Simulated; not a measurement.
# VSe6AgIr2, BLYP: a self-consistent calculation at fixed positions

Program: an electronic-structure code (development build), plane waves with its own PAW datasets. The cell is a known structure type with other elements put in, at an estimated volume. It was generated, and needn't be a real material.

## Input

Lengths are in Å, energies in eV and positions fractional. Keys for the starting density, mixing and convergence are left out.

```yaml
crystal:
  lattice:
    - [6.241724, 0.0, 0.0]
    - [3.120862, -5.424675, 0.0]
    - [1.989034, 0.0, -6.579708]
  atoms:
    - { symbol: V, position: [0.327, 0.346, 0.0] }
    - { symbol: Se, position: [0.3872, 0.6594, 0.7402] }
    - { symbol: Se, position: [0.9534, 0.6594, 0.2598] }
    - { symbol: Ag, position: [0.668, 0.664, 0.0] }
    - { symbol: Se, position: [0.7231, 0.0476, 0.7484] }
    - { symbol: Se, position: [0.2293, 0.0476, 0.2516] }
    - { symbol: Ir, position: [0.0511, 0.0, 0.8354] }
    - { symbol: Ir, position: [0.9489, 0.0, 0.1646] }
    - { symbol: Se, position: [0.5641, 0.3214, 0.2547] }
    - { symbol: Se, position: [0.1145, 0.3214, 0.7453] }
kpoints:
  mp_grid: { grid: [4, 4, 3], shift: [0.0, 0.5, 0.5] }
magnetization:
  spin_polarized: false
scf:
  occupations: { method: fermi_dirac, width: 0.1274 }
  lower_state_search: "off"
hamiltonian:
  pseudopotentials: { kind: paw }
  xc: blyp
basis:
  ecutwfc: 420
```

## Result

- Free energy: -67324.0373 eV per cell, -6732.4037 eV per atom (its zero depends on the PAW datasets)
- Energy extrapolated to zero smearing: -67323.8400 eV per cell
- Valence electrons: 162
- k-points at the start of the run: 16
- Spin: not polarised

Electrons near each atom are the smooth valence density's integral over a sphere (radii in Å: V 1.40, Se 1.40, Ag 1.40, Ir 1.40). The spheres may overlap, only waves up to 11 Å⁻¹ are summed, and the values aren't ionic charges.

| Atom | Electrons |
|---|---|
| V 1 | 12.20 |
| Se 2 | 15.42 |
| Se 3 | 15.42 |
| Ag 4 | 17.96 |
| Se 5 | 15.36 |
| Se 6 | 15.36 |
| Ir 7 | 17.05 |
| Ir 8 | 17.05 |
| Se 9 | 15.29 |
| Se 10 | 15.29 |

Long-wave Fourier components of the smooth valence density, as its integral over the cell times exp(-iG·r), in electrons:

| h k l | d, Å | Re | Im |
|---|---|---|---|
| 0 0 1 | 6.580 | 41.2 | 0.00 |
| 0 1 0 | 5.425 | 13.1 | -4.80 |
| 1 0 0 | 5.234 | 13.3 | -4.21 |
| 1 1 0 | 5.234 | 13.3 | 4.21 |
| 1 0 1 | 4.720 | 7.62 | 0.30 |
| 1 1 1 | 4.720 | 7.62 | -0.30 |
| 0 1 1 | 4.186 | 0.38 | 4.14 |
| 0 1 -1 | 4.186 | 0.38 | 4.14 |
| 1 0 -1 | 3.668 | -6.62 | 8.54 |
| 1 1 -1 | 3.668 | -6.62 | -8.54 |
| 0 0 2 | 3.290 | -56.6 | 0.00 |
| 1 0 2 | 3.171 | -15.6 | 12.2 |
| 1 1 2 | 3.171 | -15.6 | -12.2 |
| 1 2 0 | 3.094 | 39.3 | -0.40 |

This state isn't known to be the ground state.
